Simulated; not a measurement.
# Ga2Si2Li2, PBEsol: a self-consistent calculation at fixed positions

Program: an electronic-structure code (development build), plane waves with its own PAW datasets. The cell is a known structure type with other elements put in, then strained and with its atoms displaced. It was generated, and needn't be a real material.

## Input

Lengths are in Å, energies in eV and positions fractional. Keys for the starting density, mixing and convergence are left out.

```yaml
crystal:
  lattice:
    - [4.067605, 0.050691, 0.038411]
    - [-1.989903, 3.462695, -0.021353]
    - [0.062406, -0.004028, 6.615584]
  atoms:
    - { symbol: Ga, position: [0.357729, 0.662845, 0.062028] }
    - { symbol: Ga, position: [0.583504, 0.385585, 0.525253] }
    - { symbol: Si, position: [0.272945, 0.671839, 0.443173] }
    - { symbol: Si, position: [0.716238, 0.378633, 0.9702] }
    - { symbol: Li, position: [0.003767, 0.022702, 0.244593] }
    - { symbol: Li, position: [0.030023, 0.009359, 0.730965] }
kpoints:
  mp_grid: { grid: [5, 5, 3], shift: [0.0, 0.0, 0.0] }
magnetization:
  spin_polarized: false
scf:
  occupations: { method: cold, width: 0.0187 }
  lower_state_search: "off"
hamiltonian:
  pseudopotentials: { kind: paw }
  xc: pbesol
basis:
  ecutwfc: 420
```

## Result

- Free energy: -9135.6472 eV per cell, -1522.6079 eV per atom (its zero depends on the PAW datasets)
- Energy extrapolated to zero smearing: -9135.6471 eV per cell
- Valence electrons: 40
- k-points at the start of the run: 38
- Spin: not polarised

Electrons near each atom are the smooth valence density's integral over a sphere (radii in Å: Ga 1.40, Si 1.40, Li 1.40). The spheres may overlap, only waves up to 11 Å⁻¹ are summed, and the values aren't ionic charges.

| Atom | Electrons |
|---|---|
| Ga 1 | 12.37 |
| Ga 2 | 12.34 |
| Si 3 | 3.60 |
| Si 4 | 3.37 |
| Li 5 | 2.93 |
| Li 6 | 2.81 |

Long-wave Fourier components of the smooth valence density, as the integral over the cell of the density times exp(-iG·r), in electrons:

| h k l | d, Å | Re | Im |
|---|---|---|---|
| 0 0 1 | 6.615 | -0.82 | -3.16 |
| 1 0 0 | 3.552 | -11.4 | -3.23 |
| 0 1 0 | 3.487 | -10.4 | 1.84 |
| 1 -1 0 | 3.475 | 1.71 | -0.49 |
| 0 0 2 | 3.307 | 14.4 | -8.90 |
| 1 0 1 | 3.150 | -1.56 | -8.05 |
| 1 0 -1 | 3.109 | 6.12 | -9.82 |
| 1 -1 1 | 3.098 | -0.10 | 16.9 |
| 0 1 -1 | 3.087 | -2.39 | 10.8 |
| 0 1 1 | 3.083 | 6.27 | 12.3 |
| 1 -1 -1 | 3.055 | -11.3 | 13.2 |
| 1 0 2 | 2.440 | -16.5 | 4.90 |
| 1 -1 2 | 2.416 | -0.24 | -1.67 |
| 1 0 -2 | 2.402 | -10.3 | -5.30 |

This state isn't known to be the ground state.
